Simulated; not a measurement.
# AuH3Eu, PBE: a self-consistent calculation at fixed positions

Program: an electronic-structure code (development build), plane waves with its own PAW datasets. The cell is a known structure type with other elements put in, then strained and with its atoms displaced. It was generated, and needn't be a real material.

## Input

Lengths are in Å, energies in eV and positions fractional. Keys for the starting density, mixing and convergence are left out.

```yaml
crystal:
  lattice:
    - [3.854182, 0.059592, -0.043007]
    - [0.059592, 3.804005, 0.011582]
    - [-0.043007, 0.011582, 3.913397]
  atoms:
    - { symbol: Au, position: [0.005596, 0.000173, 0.998633] }
    - { symbol: H, position: [0.490879, 0.999109, 0.001383] }
    - { symbol: H, position: [0.000426, 0.487385, 0.992281] }
    - { symbol: H, position: [0.991122, 0.00035, 0.508715] }
    - { symbol: Eu, position: [0.502431, 0.510124, 0.491929] }
kpoints:
  mp_grid: { grid: [5, 5, 5], shift: [0.0, 0.0, 0.0] }
magnetization:
  spin_polarized: false
scf:
  occupations: { method: fermi_dirac }
  lower_state_search: "off"
hamiltonian:
  pseudopotentials: { kind: paw }
  xc: pbe
basis:
  ecutwfc: 420
```

## Result

- Free energy: -21958.0674 eV per cell, -4391.6135 eV per atom (its zero depends on the PAW datasets)
- Energy extrapolated to zero smearing: -21957.6577 eV per cell
- Valence electrons: 39
- k-points at the start of the run: 63
- Spin: not polarised

Electrons near each atom are the smooth valence density's integral over a sphere (radii in Å: Au 1.40, H 0.66, Eu 1.40). The spheres may overlap, only waves up to 11 Å⁻¹ are summed, and the values aren't ionic charges.

| Atom | Electrons |
|---|---|
| Au 1 | 18.10 |
| H 2 | 0.63 |
| H 3 | 0.64 |
| H 4 | 0.63 |
| Eu 5 | 14.77 |

Long-wave Fourier components of the smooth valence density, as its integral over the cell times exp(-iG·r), in electrons:

| h k l | d, Å | Re | Im |
|---|---|---|---|
| 0 0 1 | 3.913 | 3.16 | -0.41 |
| 1 0 0 | 3.852 | 3.13 | -0.31 |
| 0 1 0 | 3.803 | 3.15 | 0.67 |
| 1 0 -1 | 2.776 | 19.2 | -1.22 |
| 1 1 0 | 2.749 | 19.0 | -1.15 |
| 0 1 1 | 2.736 | 18.9 | -0.08 |
| 0 1 -1 | 2.718 | 18.7 | -1.15 |
| 1 0 1 | 2.715 | 18.8 | 0.02 |
| 1 -1 0 | 2.665 | 18.4 | 0.12 |
| 1 1 -1 | 2.261 | -0.13 | 0.42 |
| 1 1 1 | 2.238 | -0.19 | -0.13 |
| 1 -1 -1 | 2.223 | -0.20 | -0.36 |
| 1 -1 1 | 2.182 | -0.18 | -0.88 |
| 0 0 2 | 1.956 | 13.6 | 0.68 |

This state isn't known to be the ground state.
